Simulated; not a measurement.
# LiTi6S6, PBE: a self-consistent calculation at fixed positions

Program: an electronic-structure code (development build), plane waves with its own PAW datasets. The system is an isolated atom, molecule or cluster in a periodic box.

## Input

Lengths are in Å, energies in eV and positions fractional. Keys for the starting density, mixing and convergence are left out.

```yaml
crystal:
  lattice:
    - [16.191355, 0.0, 0.0]
    - [0.0, 15.098756, 0.0]
    - [0.0, 0.0, 15.169181]
  atoms:
    - { symbol: Li, position: [0.487237365, 0.401882877, 0.585034107] }
    - { symbol: Ti, position: [0.504389028, 0.517224878, 0.453503522], spin: 1 }
    - { symbol: S, position: [0.611042841, 0.477960363, 0.555539629] }
    - { symbol: S, position: [0.413347992, 0.527071483, 0.569637678] }
    - { symbol: S, position: [0.481008109, 0.362526203, 0.431646394] }
    - { symbol: Ti, position: [0.638163359, 0.631829408, 0.567347421], spin: 1 }
    - { symbol: Ti, position: [0.702955812, 0.472782922, 0.433868192], spin: 1 }
    - { symbol: Ti, position: [0.437393545, 0.681460648, 0.580073563], spin: 1 }
    - { symbol: S, position: [0.673468717, 0.318539352, 0.420768993] }
    - { symbol: S, position: [0.605079268, 0.507078002, 0.328563641] }
    - { symbol: S, position: [0.541805676, 0.63996007, 0.682939519] }
    - { symbol: Ti, position: [0.567961514, 0.358751705, 0.317060481], spin: 1 }
    - { symbol: Ti, position: [0.297044188, 0.556362578, 0.465549752], spin: 1 }
kpoints:
  mp_grid: { grid: [1, 1, 1], shift: [0.0, 0.0, 0.0] }
magnetization:
  spin_polarized: true
scf:
  occupations: { method: fermi_dirac }
hamiltonian:
  pseudopotentials: { kind: paw }
  xc: pbe
basis:
  ecutwfc: 420
```

## Result

- Free energy: -20613.6979 eV per cell, -1585.6691 eV per atom (its zero depends on the PAW datasets)
- Energy extrapolated to zero smearing: -20613.4528 eV per cell
- Valence electrons: 111
- k-points at the start of the run: 1
- Spin: collinear
- Total spin moment of the cell: about 10.9 μB

Electrons near each atom are the smooth valence density's integral over a sphere (radii in Å: Li 1.40, Ti 1.40, S 1.32). The spheres may overlap, only waves up to 11 Å⁻¹ are summed, and the values aren't ionic charges. The spin moments are the program's own, from other spheres that don't overlap.

| Atom | Electrons | Spin moment, μB |
|---|---|---|
| Li 1 | 2.91 | 0.01 |
| Ti 2 | 11.02 | 0.79 |
| S 3 | 5.49 | -0.03 |
| S 4 | 5.52 | -0.02 |
| S 5 | 5.43 | -0.03 |
| Ti 6 | 10.74 | 1.11 |
| Ti 7 | 10.92 | 0.98 |
| Ti 8 | 10.72 | 1.11 |
| S 9 | 5.28 | -0.04 |
| S 10 | 5.46 | -0.01 |
| S 11 | 5.31 | -0.05 |
| Ti 12 | 11.00 | 0.85 |
| Ti 13 | 10.58 | 1.84 |

Long-wave Fourier components of the smooth valence density, as its integral over the cell times exp(-iG·r), in electrons:

| h k l | d, Å | Re | Im |
|---|---|---|---|
| 1 0 0 | 16.191 | -78.9 | 19.9 |
| 0 0 1 | 15.169 | -87.7 | -9.90 |
| 0 1 0 | 15.099 | -83.8 | 7.06 |
| 1 0 1 | 11.070 | 69.3 | -8.14 |
| 1 0 -1 | 11.070 | 51.3 | -16.8 |
| 1 1 0 | 11.043 | 68.6 | -19.9 |
| 1 -1 0 | 11.043 | 47.5 | -9.20 |
| 0 1 1 | 10.701 | 44.1 | 1.63 |
| 0 1 -1 | 10.701 | 90.8 | -18.3 |
| 1 1 1 | 8.928 | -40.6 | 2.22 |
| 1 1 -1 | 8.928 | -66.2 | 28.2 |
| 1 -1 1 | 8.928 | -62.6 | 5.63 |
| 1 -1 -1 | 8.928 | -11.3 | -0.07 |
| 2 0 0 | 8.096 | 20.3 | -23.3 |

A later search on this cell and these settings reached a state 1.3 meV per atom lower, so the state above isn't the ground state.
